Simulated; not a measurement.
# Na15F16, r2SCAN: a self-consistent calculation at fixed positions

Program: an electronic-structure code (development build), plane waves with its own PAW datasets. The cell is a crystal's, with a point defect. It was generated, and needn't be a real material.

## Input

Lengths are in Å, energies in eV and positions fractional. Keys for the starting density, mixing and convergence are left out.

```yaml
crystal:
  lattice:
    - [-4.61379977, 4.61379977, 4.61379977]
    - [4.61379977, -4.61379977, 4.61379977]
    - [4.61379977, 4.61379977, -4.61379977]
  atoms:
    - { symbol: Na, position: [0.0, 0.25, 0.75] }
    - { symbol: Na, position: [0.0, 0.5, 0.5] }
    - { symbol: Na, position: [0.0, 0.75, 0.25] }
    - { symbol: Na, position: [0.25, 0.0, 0.75] }
    - { symbol: Na, position: [0.25, 0.25, 0.5] }
    - { symbol: Na, position: [0.25, 0.5, 0.25] }
    - { symbol: Na, position: [0.25, 0.75, 0.0] }
    - { symbol: Na, position: [0.5, 0.0, 0.5] }
    - { symbol: Na, position: [0.5, 0.25, 0.25] }
    - { symbol: Na, position: [0.5, 0.5, 0.0] }
    - { symbol: Na, position: [0.5, 0.75, 0.75] }
    - { symbol: Na, position: [0.75, 0.0, 0.25] }
    - { symbol: Na, position: [0.75, 0.25, 0.0] }
    - { symbol: Na, position: [0.75, 0.5, 0.75] }
    - { symbol: Na, position: [0.75, 0.75, 0.5] }
    - { symbol: F, position: [0.5, 0.5, 0.5] }
    - { symbol: F, position: [0.5, 0.75, 0.25] }
    - { symbol: F, position: [0.5, 0.0, 0.0] }
    - { symbol: F, position: [0.5, 0.25, 0.75] }
    - { symbol: F, position: [0.75, 0.5, 0.25] }
    - { symbol: F, position: [0.75, 0.75, 0.0], spin: 0.1667 }
    - { symbol: F, position: [0.75, 0.0, 0.75], spin: 0.1667 }
    - { symbol: F, position: [0.75, 0.25, 0.5] }
    - { symbol: F, position: [0.0, 0.5, 0.0] }
    - { symbol: F, position: [0.0, 0.75, 0.75], spin: 0.1667 }
    - { symbol: F, position: [0.0, 0.0, 0.5] }
    - { symbol: F, position: [0.0, 0.25, 0.25], spin: 0.1667 }
    - { symbol: F, position: [0.25, 0.5, 0.75] }
    - { symbol: F, position: [0.25, 0.75, 0.5] }
    - { symbol: F, position: [0.25, 0.0, 0.25], spin: 0.1667 }
    - { symbol: F, position: [0.25, 0.25, 0.0], spin: 0.1667 }
kpoints:
  mp_grid: { grid: [3, 3, 3], shift: [0.5, 0.5, 0.5] }
magnetization:
  spin_polarized: true
scf:
  occupations: { method: fermi_dirac }
hamiltonian:
  pseudopotentials: { kind: paw }
  xc: r2scan
basis:
  ecutwfc: 500
```

## Result

- Free energy: -35326.3993 eV per cell, -1139.5613 eV per atom (its zero depends on the PAW datasets)
- Energy extrapolated to zero smearing: -35326.2380 eV per cell
- Valence electrons: 247
- k-points at the start of the run: 4
- Spin: collinear

Electrons near each atom are the smooth valence density's integral over a sphere (radii in Å: Na 1.40, F 0.96). The spheres may overlap, only waves up to 11 Å⁻¹ are summed, and the values aren't ionic charges. The spin moments are the program's own, from other spheres that don't overlap.

| Atom | Electrons | Spin moment, μB |
|---|---|---|
| Na 1 | 8.45 | 0.00 |
| Na 2 | 8.45 | 0.00 |
| Na 3 | 8.45 | 0.00 |
| Na 4 | 8.45 | 0.00 |
| Na 5 | 8.45 | 0.00 |
| Na 6 | 8.45 | 0.00 |
| Na 7 | 8.45 | 0.00 |
| Na 8 | 8.45 | 0.00 |
| Na 9 | 8.45 | 0.00 |
| Na 10 | 8.45 | 0.00 |
| Na 11 | 8.45 | 0.00 |
| Na 12 | 8.45 | 0.00 |
| Na 13 | 8.45 | 0.00 |
| Na 14 | 8.45 | 0.00 |
| Na 15 | 8.45 | 0.00 |
| F 16 | 6.75 | 0.00 |
| F 17 | 6.75 | 0.01 |
| F 18 | 6.75 | 0.00 |
| F 19 | 6.75 | 0.01 |
| F 20 | 6.75 | 0.01 |
| F 21 | 6.68 | 0.12 |
| F 22 | 6.68 | 0.12 |
| F 23 | 6.75 | 0.01 |
| F 24 | 6.75 | 0.00 |
| F 25 | 6.68 | 0.12 |
| F 26 | 6.75 | 0.00 |
| F 27 | 6.68 | 0.12 |
| F 28 | 6.75 | 0.01 |
| F 29 | 6.75 | 0.01 |
| F 30 | 6.68 | 0.12 |
| F 31 | 6.68 | 0.12 |

Long-wave Fourier components of the smooth valence density, as its integral over the cell times exp(-iG·r), in electrons:

| h k l | d, Å | Re | Im |
|---|---|---|---|
| 0 0 1 | 6.525 | -8.12 | 0.00 |
| 0 1 0 | 6.525 | -8.12 | 0.00 |
| 0 1 -1 | 6.525 | -8.12 | 0.00 |
| 1 0 0 | 6.525 | -8.12 | 0.00 |
| 1 0 -1 | 6.525 | -8.12 | 0.00 |
| 1 -1 0 | 6.525 | -8.12 | 0.00 |
| 1 1 -1 | 4.614 | -7.66 | 0.00 |
| 1 -1 1 | 4.614 | -7.66 | 0.00 |
| 1 -1 -1 | 4.614 | -7.66 | 0.00 |
| 0 1 1 | 3.767 | -7.14 | 0.00 |
| 0 1 -2 | 3.767 | -7.14 | 0.00 |
| 0 2 -1 | 3.767 | -7.14 | 0.00 |
| 1 0 1 | 3.767 | -7.14 | 0.00 |
| 1 0 -2 | 3.767 | -7.14 | 0.00 |

This state isn't known to be the ground state.
